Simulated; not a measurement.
# B2Sn5Rh5, a composed functional: a self-consistent calculation at fixed positions

Program: an electronic-structure code (development build), plane waves with its own PAW datasets. The cell is a crystal's, with a point defect. It was generated, and needn't be a real material.

## Input

Lengths are in Å, energies in eV and positions fractional. Keys for the starting density, mixing and convergence are left out.

```yaml
crystal:
  lattice:
    - [3.298914, 5.922355, -0.002671]
    - [-3.310208, 5.928875, -0.012433]
    - [0.008309, -0.007422, 5.791817]
  atoms:
    - { symbol: B, position: [0.996918, 0.001262, 0.501486] }
    - { symbol: Sn, position: [0.00624, 0.592778, 0.991684] }
    - { symbol: Sn, position: [0.592294, 0.401569, 0.996157] }
    - { symbol: Sn, position: [0.39993, 0.000882, 0.999684] }
    - { symbol: B, position: [0.002016, 0.988049, 0.000785] }
    - { symbol: Sn, position: [0.338878, 0.333845, 0.497031] }
    - { symbol: Sn, position: [0.664236, 0.672426, 0.503448] }
    - { symbol: Rh, position: [0.248178, 0.743343, 0.248602] }
    - { symbol: Rh, position: [0.744847, 0.996307, 0.748753] }
    - { symbol: Rh, position: [0.001165, 0.258609, 0.252524] }
    - { symbol: Rh, position: [0.262924, 0.750776, 0.753148] }
    - { symbol: Rh, position: [0.744711, 0.010722, 0.250707] }
kpoints:
  mp_grid: { grid: [3, 3, 3], shift: [0.5, 0.0, 0.5] }
magnetization:
  spin_polarized: false
scf:
  occupations: { method: fermi_dirac }
  lower_state_search: "off"
hamiltonian:
  pseudopotentials: { kind: paw }
  xc: { exchange: { rpw86: 0.68, rpbe: 0.32 }, correlation: pbe }
basis:
  ecutwfc: 420
```

## Result

- Free energy: -62796.7602 eV per cell, -5233.0633 eV per atom (its zero depends on the PAW datasets)
- Energy extrapolated to zero smearing: -62796.6772 eV per cell
- Valence electrons: 161
- k-points at the start of the run: 14
- Spin: not polarised

Electrons near each atom are the smooth valence density's integral over a sphere (radii in Å: B 1.15, Sn 1.40, Rh 1.40). The spheres may overlap, only waves up to 11 Å⁻¹ are summed, and the values aren't ionic charges.

| Atom | Electrons |
|---|---|
| B 1 | 2.70 |
| Sn 2 | 12.27 |
| Sn 3 | 12.31 |
| Sn 4 | 12.27 |
| B 5 | 2.85 |
| Sn 6 | 12.15 |
| Sn 7 | 12.13 |
| Rh 8 | 16.41 |
| Rh 9 | 16.36 |
| Rh 10 | 16.26 |
| Rh 11 | 16.39 |
| Rh 12 | 16.39 |

Long-wave Fourier components of the smooth valence density, as its integral over the cell times exp(-iG·r), in electrons:

| h k l | d, Å | Re | Im |
|---|---|---|---|
| 1 1 0 | 5.926 | 14.4 | 15.4 |
| 0 0 1 | 5.792 | 11.7 | -13.9 |
| 0 1 0 | 5.777 | 14.1 | 14.2 |
| 1 0 0 | 5.767 | -2.13 | -0.88 |
| 1 1 -1 | 4.147 | 15.3 | 0.82 |
| 1 1 1 | 4.137 | -7.18 | -0.38 |
| 0 1 -1 | 4.098 | 17.9 | -0.56 |
| 1 0 1 | 4.089 | 3.18 | -15.5 |
| 1 0 -1 | 4.084 | 4.35 | 12.5 |
| 0 1 1 | 4.082 | -11.7 | 1.00 |
| 1 2 0 | 3.394 | -1.73 | 28.5 |
| 2 1 0 | 3.388 | -16.5 | -18.1 |
| 1 -1 0 | 3.304 | -15.8 | 18.0 |
| 2 2 0 | 2.963 | -3.20 | 1.45 |

This state isn't known to be the ground state.
